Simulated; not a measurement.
# Lu2S4Rb2, a composed functional: a self-consistent calculation at fixed positions

Program: an electronic-structure code (development build), plane waves with its own PAW datasets. The cell is strained, with displaced atoms. It was generated, and needn't be a real material.

## Input

Lengths are in Å, energies in eV and positions fractional. Keys for the starting density, mixing and convergence are left out.

```yaml
crystal:
  lattice:
    - [6.072488, 3.506574, -0.0378]
    - [-2.013958, 3.488898, 0.010336]
    - [-0.051011, -2.332619, 7.679372]
  atoms:
    - { symbol: Lu, position: [0.260095, 0.785721, 0.515559] }
    - { symbol: Lu, position: [0.776811, 0.281606, 0.531755] }
    - { symbol: S, position: [0.086737, 0.367107, 0.681218] }
    - { symbol: S, position: [0.612234, 0.834694, 0.68547] }
    - { symbol: S, position: [0.372863, 0.128912, 0.282125] }
    - { symbol: S, position: [0.875777, 0.666594, 0.341132] }
    - { symbol: Rb, position: [0.036751, 0.998771, 0.968474] }
    - { symbol: Rb, position: [0.535137, 0.487763, 0.993954] }
kpoints:
  mp_grid: { grid: [3, 5, 3], shift: [0.0, 0.0, 0.5] }
magnetization:
  spin_polarized: false
scf:
  occupations: { method: fermi_dirac }
  lower_state_search: "off"
hamiltonian:
  pseudopotentials: { kind: paw }
  xc: { exchange: r2scan, correlation: pbe }
basis:
  ecutwfc: 500
```

## Result

- Free energy: -39677.5899 eV per cell, -4959.6987 eV per atom (its zero depends on the PAW datasets)
- Energy extrapolated to zero smearing: -39677.5899 eV per cell
- Valence electrons: 92
- k-points at the start of the run: 23
- Spin: not polarised

Electrons near each atom are the smooth valence density's integral over a sphere (radii in Å: Lu 1.40, S 1.32, Rb 1.40). The spheres may overlap, only waves up to 11 Å⁻¹ are summed, and the values aren't ionic charges.

| Atom | Electrons |
|---|---|
| Lu 1 | 22.69 |
| Lu 2 | 23.00 |
| S 3 | 5.62 |
| S 4 | 5.50 |
| S 5 | 5.32 |
| S 6 | 5.43 |
| Rb 7 | 7.51 |
| Rb 8 | 7.50 |

Long-wave Fourier components of the smooth valence density, as its integral over the cell times exp(-iG·r), in electrons:

| h k l | d, Å | Re | Im |
|---|---|---|---|
| 0 0 1 | 7.678 | -38.9 | 8.49 |
| 1 0 0 | 6.921 | 2.89 | 0.31 |
| 1 0 -1 | 5.609 | -0.77 | -3.36 |
| 1 0 1 | 4.773 | -6.62 | 1.46 |
| 0 1 0 | 3.901 | 0.61 | 0.51 |
| 0 1 -1 | 3.892 | -1.33 | -0.88 |
| 0 0 2 | 3.839 | 36.8 | -9.44 |
| 1 0 -2 | 3.613 | -0.43 | -1.81 |
| 2 0 0 | 3.461 | -24.7 | 4.52 |
| 1 -1 0 | 3.458 | -26.2 | -6.07 |
| 1 1 -1 | 3.454 | -24.6 | 3.90 |
| 2 0 -1 | 3.364 | 32.0 | -10.1 |
| 1 1 0 | 3.342 | 31.3 | -14.6 |
| 1 -1 1 | 3.333 | 33.4 | -4.41 |

This state isn't known to be the ground state.
